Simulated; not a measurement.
# Sn2N4S4C4, r2SCAN: a self-consistent calculation at fixed positions

Program: an electronic-structure code (development build), plane waves with its own PAW datasets. The cell is strained, with displaced atoms. It was generated, and needn't be a real material.

## Input

Lengths are in Å, energies in eV and positions fractional. Keys for the starting density, mixing and convergence are left out.

```yaml
crystal:
  lattice:
    - [5.659206, -0.065236, 0.000691]
    - [-0.342335, 4.999724, -0.023644]
    - [1.871429, 1.289325, 10.133902]
  atoms:
    - { symbol: Sn, position: [0.192244, 0.203911, 0.261103] }
    - { symbol: Sn, position: [0.794283, 0.824953, 0.765582] }
    - { symbol: "N", position: [0.81112, 0.08378, 0.911213] }
    - { symbol: "N", position: [0.247509, 0.925992, 0.102089] }
    - { symbol: "N", position: [0.410375, 0.876128, 0.349283] }
    - { symbol: "N", position: [0.587671, 0.141792, 0.652368] }
    - { symbol: S, position: [0.856763, 0.69696, 0.417179] }
    - { symbol: S, position: [0.161423, 0.26727, 0.589258] }
    - { symbol: C, position: [0.594724, 0.814407, 0.368277] }
    - { symbol: C, position: [0.395681, 0.190347, 0.629936] }
    - { symbol: C, position: [0.750268, 0.228043, 0.000151] }
    - { symbol: C, position: [0.261839, 0.763431, 0.011216] }
    - { symbol: S, position: [0.705933, 0.393447, 0.123388] }
    - { symbol: S, position: [0.279352, 0.608033, 0.878983] }
kpoints:
  mp_grid: { grid: [3, 4, 2], shift: [0.5, 0.5, 0.5] }
magnetization:
  spin_polarized: false
scf:
  occupations: { method: cold, width: 0.097 }
  lower_state_search: "off"
hamiltonian:
  pseudopotentials: { kind: paw }
  xc: r2scan
basis:
  ecutwfc: 500
```

## Result

- Free energy: -18242.6071 eV per cell, -1303.0434 eV per atom (its zero depends on the PAW datasets)
- Energy extrapolated to zero smearing: -18242.6071 eV per cell
- Valence electrons: 88
- k-points at the start of the run: 12
- Spin: not polarised

Electrons near each atom are the smooth valence density's integral over a sphere (radii in Å: Sn 1.40, N 1.02, S 1.32, C 1.06). The spheres may overlap, only waves up to 11 Å⁻¹ are summed, and the values aren't ionic charges.

| Atom | Electrons |
|---|---|
| Sn 1 | 11.92 |
| Sn 2 | 12.02 |
| N 3 | 5.23 |
| N 4 | 5.05 |
| N 5 | 5.38 |
| N 6 | 5.30 |
| S 7 | 5.37 |
| S 8 | 5.86 |
| C 9 | 4.71 |
| C 10 | 4.97 |
| C 11 | 4.60 |
| C 12 | 4.34 |
| S 13 | 5.70 |
| S 14 | 5.59 |

Long-wave Fourier components of the smooth valence density, as its integral over the cell times exp(-iG·r), in electrons:

| h k l | d, Å | Re | Im |
|---|---|---|---|
| 0 0 1 | 10.140 | 3.56 | -0.46 |
| 1 0 0 | 5.540 | -0.94 | -0.58 |
| 1 0 1 | 5.302 | -14.1 | 2.05 |
| 0 0 2 | 5.070 | -11.0 | 2.72 |
| 0 1 0 | 4.957 | 15.9 | -1.47 |
| 0 1 1 | 4.688 | -8.12 | 3.30 |
| 1 0 -1 | 4.516 | 19.9 | 1.65 |
| 0 1 -1 | 4.251 | 5.97 | 0.16 |
| 1 0 2 | 4.151 | -6.75 | 3.21 |
| 1 -1 0 | 3.895 | 6.71 | 1.73 |
| 0 1 2 | 3.786 | -23.9 | 1.22 |
| 1 -1 1 | 3.680 | -15.7 | 3.21 |
| 1 -1 -1 | 3.593 | -2.83 | 0.43 |
| 1 1 1 | 3.564 | -2.97 | 1.67 |

This state isn't known to be the ground state.
